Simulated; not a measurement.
# Ba2ZnN2, PBE: a self-consistent calculation at fixed positions

Program: an electronic-structure code (development build), plane waves with its own PAW datasets. The cell is strained, with displaced atoms. It was generated, and needn't be a real material.

## Input

Lengths are in Å, energies in eV and positions fractional. Keys for the starting density, mixing and convergence are left out.

```yaml
crystal:
  lattice:
    - [0.099637, 4.226183, -0.077168]
    - [4.098414, 0.099637, -0.053322]
    - [2.182855, 2.284229, -6.599319]
  atoms:
    - { symbol: Ba, position: [0.362118, 0.352634, 0.301949] }
    - { symbol: Ba, position: [0.653366, 0.646663, 0.68031] }
    - { symbol: Zn, position: [0.003079, 0.959278, 0.008563] }
    - { symbol: "N", position: [0.13455, 0.202851, 0.706786] }
    - { symbol: "N", position: [0.888158, 0.854936, 0.260463] }
kpoints:
  mp_grid: { grid: [5, 5, 3], shift: [0.0, 0.0, 0.0] }
magnetization:
  spin_polarized: false
scf:
  occupations: { method: fermi_dirac }
  lower_state_search: "off"
hamiltonian:
  pseudopotentials: { kind: paw }
  xc: pbe
basis:
  ecutwfc: 420
```

## Result

- Free energy: -15987.7295 eV per cell, -3197.5459 eV per atom (its zero depends on the PAW datasets)
- Energy extrapolated to zero smearing: -15987.7267 eV per cell
- Valence electrons: 42
- k-points at the start of the run: 38
- Spin: not polarised

Electrons near each atom are the smooth valence density's integral over a sphere (radii in Å: Ba 1.40, Zn 1.40, N 1.02). The spheres may overlap, only waves up to 11 Å⁻¹ are summed, and the values aren't ionic charges.

| Atom | Electrons |
|---|---|
| Ba 1 | 7.41 |
| Ba 2 | 7.43 |
| Zn 3 | 12.19 |
| N 4 | 4.65 |
| N 5 | 4.88 |

Long-wave Fourier components of the smooth valence density, as its integral over the cell times exp(-iG·r), in electrons:

| h k l | d, Å | Re | Im |
|---|---|---|---|
| 0 0 1 | 6.529 | 3.54 | -1.03 |
| 1 0 1 | 4.059 | 9.13 | -0.59 |
| 1 0 0 | 3.974 | 9.33 | -0.31 |
| 0 1 1 | 3.934 | 10.8 | 1.09 |
| 0 1 0 | 3.879 | 6.88 | 1.69 |
| 0 0 2 | 3.265 | -4.28 | -3.12 |
| 1 0 2 | 3.086 | 9.12 | -1.50 |
| 0 1 2 | 3.019 | 10.0 | 1.87 |
| 1 1 1 | 3.010 | 22.0 | 0.55 |
| 1 0 -1 | 2.977 | 9.30 | 0.59 |
| 0 1 -1 | 2.946 | 8.03 | 4.03 |
| 1 -1 0 | 2.872 | 20.5 | -1.85 |
| 1 1 2 | 2.780 | 4.80 | 0.81 |
| 1 1 0 | 2.689 | 4.31 | 2.41 |

This state isn't known to be the ground state.
